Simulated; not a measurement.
# ScCu, PBE: a self-consistent calculation at fixed positions

Program: an electronic-structure code (development build), plane waves with its own PAW datasets. The cell is strained, with displaced atoms. It was generated, and needn't be a real material.

## Input

Lengths are in Å, energies in eV and positions fractional. Keys for the starting density, mixing and convergence are left out.

```yaml
crystal:
  lattice:
    - [3.401554, -0.071924, 0.021288]
    - [-0.071924, 3.30627, -0.010043]
    - [0.021288, -0.010043, 3.192758]
  atoms:
    - { symbol: Sc, position: [0.471327, 0.534369, 0.574681] }
    - { symbol: Cu, position: [0.990171, 0.990809, 0.019153] }
kpoints:
  mp_grid: { grid: [5, 5, 6], shift: [0.5, 0.5, 0.5] }
magnetization:
  spin_polarized: false
scf:
  occupations: { method: fermi_dirac }
  lower_state_search: "off"
hamiltonian:
  pseudopotentials: { kind: paw }
  xc: pbe
basis:
  ecutwfc: 420
```

## Result

- Free energy: -8761.4406 eV per cell, -4380.7203 eV per atom (its zero depends on the PAW datasets)
- Energy extrapolated to zero smearing: -8761.4118 eV per cell
- Valence electrons: 30
- k-points at the start of the run: 75
- Spin: not polarised

Electrons near each atom are the smooth valence density's integral over a sphere (radii in Å: Sc 1.40, Cu 1.40). The spheres may overlap, only waves up to 11 Å⁻¹ are summed, and the values aren't ionic charges.

| Atom | Electrons |
|---|---|
| Sc 1 | 9.52 |
| Cu 2 | 18.49 |

Long-wave Fourier components of the smooth valence density, as its integral over the cell times exp(-iG·r), in electrons:

| h k l | d, Å | Re | Im |
|---|---|---|---|
| 1 0 0 | 3.399 | 8.50 | -0.31 |
| 0 1 0 | 3.304 | 8.53 | 2.36 |
| 0 0 1 | 3.192 | 8.99 | 1.22 |
| 1 -1 0 | 2.421 | 17.7 | 2.01 |
| 1 0 1 | 2.342 | 17.4 | -2.14 |
| 1 1 0 | 2.320 | 17.4 | 1.33 |
| 1 0 -1 | 2.312 | 16.2 | 5.21 |
| 0 1 -1 | 2.303 | 17.0 | 3.43 |
| 0 1 1 | 2.289 | 16.2 | -3.82 |
| 1 -1 1 | 1.942 | 6.98 | -0.98 |
| 1 -1 -1 | 1.917 | 8.28 | -1.62 |
| 1 1 1 | 1.881 | 7.41 | 1.82 |
| 1 1 -1 | 1.873 | 6.97 | 0.96 |
| 2 0 0 | 1.700 | 12.7 | 2.31 |

This state isn't known to be the ground state.
